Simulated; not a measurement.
# Cu4Ge2S7, PBEsol: a self-consistent calculation at fixed positions

Program: an electronic-structure code (development build), plane waves with its own PAW datasets. The cell is a crystal's, with a point defect. It was generated, and needn't be a real material.

## Input

Lengths are in Å, energies in eV and positions fractional. Keys for the starting density, mixing and convergence are left out.

```yaml
crystal:
  lattice:
    - [0.066672, 5.089337, 0.029205]
    - [5.711266, -2.471452, -0.099735]
    - [1.349606, -0.029369, -8.416496]
  atoms:
    - { symbol: Cu, position: [0.873763, 0.303811, 0.045313] }
    - { symbol: Cu, position: [0.564061, 0.723933, 0.919768] }
    - { symbol: Cu, position: [0.403181, 0.41312, 0.358058] }
    - { symbol: Cu, position: [0.030842, 0.582531, 0.632977] }
    - { symbol: Ge, position: [0.204226, 0.864149, 0.211489] }
    - { symbol: Ge, position: [0.269398, 0.162515, 0.797959] }
    - { symbol: S, position: [0.979339, 0.969491, 0.024961] }
    - { symbol: S, position: [0.511417, 0.154403, 0.270492] }
    - { symbol: S, position: [0.402245, 0.884405, 0.730742] }
    - { symbol: S, position: [0.240573, 0.551696, 0.141102] }
    - { symbol: S, position: [0.692674, 0.444945, 0.839744] }
    - { symbol: S, position: [0.835116, 0.705755, 0.418974] }
    - { symbol: S, position: [0.126072, 0.299686, 0.578063] }
kpoints:
  mp_grid: { grid: [4, 3, 2], shift: [0.5, 0.5, 0.0] }
magnetization:
  spin_polarized: false
scf:
  occupations: { method: fermi_dirac }
  lower_state_search: "off"
hamiltonian:
  pseudopotentials: { kind: paw }
  xc: pbesol
total_charge: -2
basis:
  ecutwfc: 420
```

## Result

- Free energy: -41043.0474 eV per cell, -3157.1575 eV per atom (its zero depends on the PAW datasets)
- Energy extrapolated to zero smearing: -41043.0434 eV per cell
- Valence electrons: 148
- k-points at the start of the run: 12
- Spin: not polarised

Electrons near each atom are the smooth valence density's integral over a sphere (radii in Å: Cu 1.40, Ge 1.40, S 1.32). The spheres may overlap, only waves up to 11 Å⁻¹ are summed, and the values aren't ionic charges.

| Atom | Electrons |
|---|---|
| Cu 1 | 18.94 |
| Cu 2 | 19.03 |
| Cu 3 | 19.12 |
| Cu 4 | 19.06 |
| Ge 5 | 13.78 |
| Ge 6 | 13.43 |
| S 7 | 5.66 |
| S 8 | 5.74 |
| S 9 | 5.60 |
| S 10 | 5.69 |
| S 11 | 5.61 |
| S 12 | 5.41 |
| S 13 | 5.66 |

Long-wave Fourier components of the smooth valence density, as its integral over the cell times exp(-iG·r), in electrons:

| h k l | d, Å | Re | Im |
|---|---|---|---|
| 0 0 1 | 8.395 | 17.5 | 2.29 |
| 0 1 0 | 5.657 | -25.0 | -0.74 |
| 0 1 1 | 5.120 | 8.36 | -1.88 |
| 1 0 0 | 4.689 | 1.24 | -18.1 |
| 1 -1 0 | 4.593 | -1.87 | -2.69 |
| 0 1 -1 | 4.355 | 22.7 | 0.51 |
| 1 0 1 | 4.204 | -9.40 | 25.2 |
| 0 0 2 | 4.198 | -3.79 | 4.50 |
| 1 -1 -1 | 4.174 | -2.46 | 20.1 |
| 1 0 -1 | 3.991 | 0.78 | 11.9 |
| 1 -1 1 | 3.899 | -8.33 | 13.6 |
| 0 1 2 | 3.691 | -11.2 | -1.33 |
| 1 -1 -2 | 3.231 | 2.26 | -23.2 |
| 1 0 2 | 3.227 | 9.28 | -16.4 |

This state isn't known to be the ground state.
